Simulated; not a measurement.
# Mg4Bi2Si2, PBE: a self-consistent calculation at fixed positions

Program: an electronic-structure code (development build), plane waves with its own PAW datasets. The cell is a known structure type with other elements put in, then strained and with its atoms displaced. It was generated, and needn't be a real material.

## Input

Lengths are in Å, energies in eV and positions fractional. Keys for the starting density, mixing and convergence are left out.

```yaml
crystal:
  lattice:
    - [2.345798, 3.975426, -0.189635]
    - [-2.329712, 3.966139, -0.023657]
    - [-0.333283, -0.247273, 8.992459]
  atoms:
    - { symbol: Mg, position: [0.348479, 0.327692, 0.571501] }
    - { symbol: Mg, position: [0.655053, 0.645758, 0.073192] }
    - { symbol: Mg, position: [0.325195, 0.345326, 0.925243] }
    - { symbol: Mg, position: [0.665183, 0.649125, 0.423472] }
    - { symbol: Bi, position: [0.330902, 0.336302, 0.243196] }
    - { symbol: Bi, position: [0.658276, 0.681858, 0.758427] }
    - { symbol: Si, position: [0.994885, 0.008904, 0.255093] }
    - { symbol: Si, position: [0.009962, 0.986272, 0.753469] }
kpoints:
  mp_grid: { grid: [5, 5, 2], shift: [0.5, 0.0, 0.5] }
magnetization:
  spin_polarized: false
scf:
  occupations: { method: fermi_dirac }
  lower_state_search: "off"
hamiltonian:
  pseudopotentials: { kind: paw }
  xc: pbe
basis:
  ecutwfc: 420
```

## Result

- Free energy: -33755.2856 eV per cell, -4219.4107 eV per atom (its zero depends on the PAW datasets)
- Energy extrapolated to zero smearing: -33755.2218 eV per cell
- Valence electrons: 78
- k-points at the start of the run: 25
- Spin: not polarised

Electrons near each atom are the smooth valence density's integral over a sphere (radii in Å: Mg 1.40, Bi 1.40, Si 1.40). The spheres may overlap, only waves up to 11 Å⁻¹ are summed, and the values aren't ionic charges.

| Atom | Electrons |
|---|---|
| Mg 1 | 8.96 |
| Mg 2 | 9.02 |
| Mg 3 | 9.03 |
| Mg 4 | 8.98 |
| Bi 5 | 13.10 |
| Bi 6 | 13.10 |
| Si 7 | 3.26 |
| Si 8 | 3.27 |

Long-wave Fourier components of the smooth valence density, as its integral over the cell times exp(-iG·r), in electrons:

| h k l | d, Å | Re | Im |
|---|---|---|---|
| 0 0 1 | 8.965 | 1.28 | -0.19 |
| 0 0 2 | 4.483 | -6.46 | 0.88 |
| 1 0 0 | 4.024 | -23.2 | -0.55 |
| 0 1 0 | 4.020 | -23.2 | -0.28 |
| 1 1 0 | 3.966 | -19.4 | -0.53 |
| 1 0 -1 | 3.801 | 4.70 | -0.23 |
| 0 1 1 | 3.717 | -7.02 | 2.17 |
| 1 1 -1 | 3.702 | -3.88 | 0.56 |
| 0 1 -1 | 3.621 | 4.32 | -1.07 |
| 1 1 1 | 3.557 | 3.25 | -1.55 |
| 1 0 1 | 3.554 | -4.18 | -0.91 |
| 1 0 -2 | 3.138 | -1.86 | -0.78 |
| 1 1 -2 | 3.054 | -2.09 | 0.40 |
| 0 1 2 | 3.046 | -5.96 | -1.64 |

This state isn't known to be the ground state.
